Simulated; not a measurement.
# Cu2N2, PBE +U: a self-consistent calculation at fixed positions

Program: an electronic-structure code (development build), plane waves with its own PAW datasets. The cell is a known structure type with other elements put in, at an estimated volume. It was generated, and needn't be a real material.

## Input

Lengths are in Å, energies in eV and positions fractional. Keys for the starting density, mixing and convergence are left out.

```yaml
crystal:
  lattice:
    - [4.13336291, 2.06668145, 2.06668145]
    - [2.06668145, 4.13336291, 2.06668145]
    - [2.06668145, 2.06668145, 4.13336291]
  atoms:
    - { symbol: Cu, position: [0.0, 0.0, 0.0], spin: 2.0 }
    - { symbol: Cu, position: [0.5, 0.5, 0.5], spin: 2.0 }
    - { symbol: "N", position: [0.25, 0.25, 0.25] }
    - { symbol: "N", position: [0.75, 0.75, 0.75] }
kpoints:
  mp_grid: { grid: [7, 7, 7], shift: [0.5, 0.5, 0.5] }
magnetization:
  spin_polarized: true
scf:
  occupations: { method: fermi_dirac }
hamiltonian:
  pseudopotentials: { kind: paw }
  xc: pbe
  hubbard:
    projectors: all-electron-ortho-atomic
    sites: [{ species: Cu, l: d, u_eff: 4.85 }]
basis:
  ecutwfc: 420
```

## Result

- Free energy: -14011.6305 eV per cell, -3502.9076 eV per atom (its zero depends on the PAW datasets)
- Energy extrapolated to zero smearing: -14011.5969 eV per cell
- Valence electrons: 48
- k-points at the start of the run: 44
- Spin: collinear, with every site's spin moment under 0.01 μB

Electrons near each atom are the smooth valence density's integral over a sphere (radii in Å: Cu 1.40, N 1.02). The spheres may overlap, only waves up to 11 Å⁻¹ are summed, and the values aren't ionic charges.

| Atom | Electrons |
|---|---|
| Cu 1 | 19.27 |
| Cu 2 | 19.27 |
| N 3 | 4.75 |
| N 4 | 4.75 |

Long-wave Fourier components of the smooth valence density, as its integral over the cell times exp(-iG·r), in electrons:

| h k l | d, Å | Re | Im |
|---|---|---|---|
| 0 1 1 | 2.386 | 20.5 | 0.00 |
| 1 0 1 | 2.386 | 20.5 | 0.00 |
| 1 1 0 | 2.386 | 20.5 | 0.00 |
| 2 2 2 | 2.386 | 20.5 | 0.00 |
| 2 1 1 | 2.067 | 27.6 | 0.00 |
| 1 1 2 | 2.067 | 27.6 | 0.00 |
| 1 2 1 | 2.067 | 27.6 | 0.00 |
| 0 1 -1 | 1.461 | 18.5 | 0.00 |
| 1 0 -1 | 1.461 | 18.5 | 0.00 |
| 1 -1 0 | 1.461 | 18.5 | 0.00 |
| 2 3 3 | 1.461 | 18.5 | 0.00 |
| 3 2 3 | 1.461 | 18.5 | 0.00 |
| 3 3 2 | 1.461 | 18.5 | 0.00 |
| 0 0 2 | 1.246 | 12.3 | 0.00 |

This state isn't known to be the ground state.
